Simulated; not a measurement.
# Rh3BTb, PBE: a self-consistent calculation at fixed positions

Program: an electronic-structure code (development build), plane waves with its own PAW datasets. The cell is strained, with displaced atoms. It was generated, and needn't be a real material.

## Input

Lengths are in Å, energies in eV and positions fractional. Keys for the starting density, mixing and convergence are left out.

```yaml
crystal:
  lattice:
    - [4.131889, 0.018064, 0.019076]
    - [0.018064, 3.987112, -0.00572]
    - [0.019076, -0.00572, 4.046395]
  atoms:
    - { symbol: Rh, position: [0.993493, 0.476638, 0.493763], spin: 1.0 }
    - { symbol: Rh, position: [0.478429, 0.011294, 0.50886], spin: -1.0 }
    - { symbol: Rh, position: [0.504464, 0.483845, 0.020263], spin: 1.0 }
    - { symbol: B, position: [0.49981, 0.502366, 0.498182], spin: 0.0 }
    - { symbol: Tb, position: [0.99019, 0.982977, 0.993775], spin: -6.0 }
kpoints:
  mp_grid: { grid: [4, 5, 5], shift: [0.0, 0.5, 0.0] }
magnetization:
  spin_polarized: true
scf:
  occupations: { method: fermi_dirac }
hamiltonian:
  pseudopotentials: { kind: paw }
  xc: pbe
basis:
  ecutwfc: 420
```

## Result

- Free energy: -29311.3702 eV per cell, -5862.2740 eV per atom (its zero depends on the PAW datasets)
- Energy extrapolated to zero smearing: -29311.2477 eV per cell
- Valence electrons: 73
- k-points at the start of the run: 51
- Spin: collinear
- Total spin moment of the cell: about -6.4 μB

Electrons near each atom are the smooth valence density's integral over a sphere (radii in Å: Rh 1.40, B 1.15, Tb 1.40). The spheres may overlap, only waves up to 11 Å⁻¹ are summed, and the values aren't ionic charges. The spin moments are the program's own, from other spheres that don't overlap.

| Atom | Electrons | Spin moment, μB |
|---|---|---|
| Rh 1 | 16.68 | -0.08 |
| Rh 2 | 16.78 | -0.07 |
| Rh 3 | 16.75 | -0.07 |
| B 4 | 3.84 | 0.00 |
| Tb 5 | 17.01 | -6.02 |

Long-wave Fourier components of the smooth valence density, as its integral over the cell times exp(-iG·r), in electrons:

| h k l | d, Å | Re | Im |
|---|---|---|---|
| 1 0 0 | 4.132 | -0.91 | 0.00 |
| 0 0 1 | 4.046 | -1.07 | -0.93 |
| 0 1 0 | 3.987 | -0.87 | -2.63 |
| 1 0 1 | 2.905 | 2.13 | 2.77 |
| 1 1 0 | 2.882 | 2.06 | 0.00 |
| 1 0 -1 | 2.877 | 1.89 | 1.14 |
| 1 -1 0 | 2.856 | 2.20 | -2.84 |
| 0 1 -1 | 2.844 | 2.20 | -0.37 |
| 0 1 1 | 2.836 | 1.81 | 5.06 |
| 1 1 1 | 2.352 | 32.9 | 3.36 |
| 1 -1 1 | 2.343 | 32.7 | -1.50 |
| 1 1 -1 | 2.342 | 32.7 | 5.09 |
| 1 -1 -1 | 2.324 | 32.4 | 0.20 |
| 2 0 0 | 2.066 | 29.1 | 3.01 |

This state isn't known to be the ground state. An open f shell has many self-consistent states, and a run often ends in a higher one.
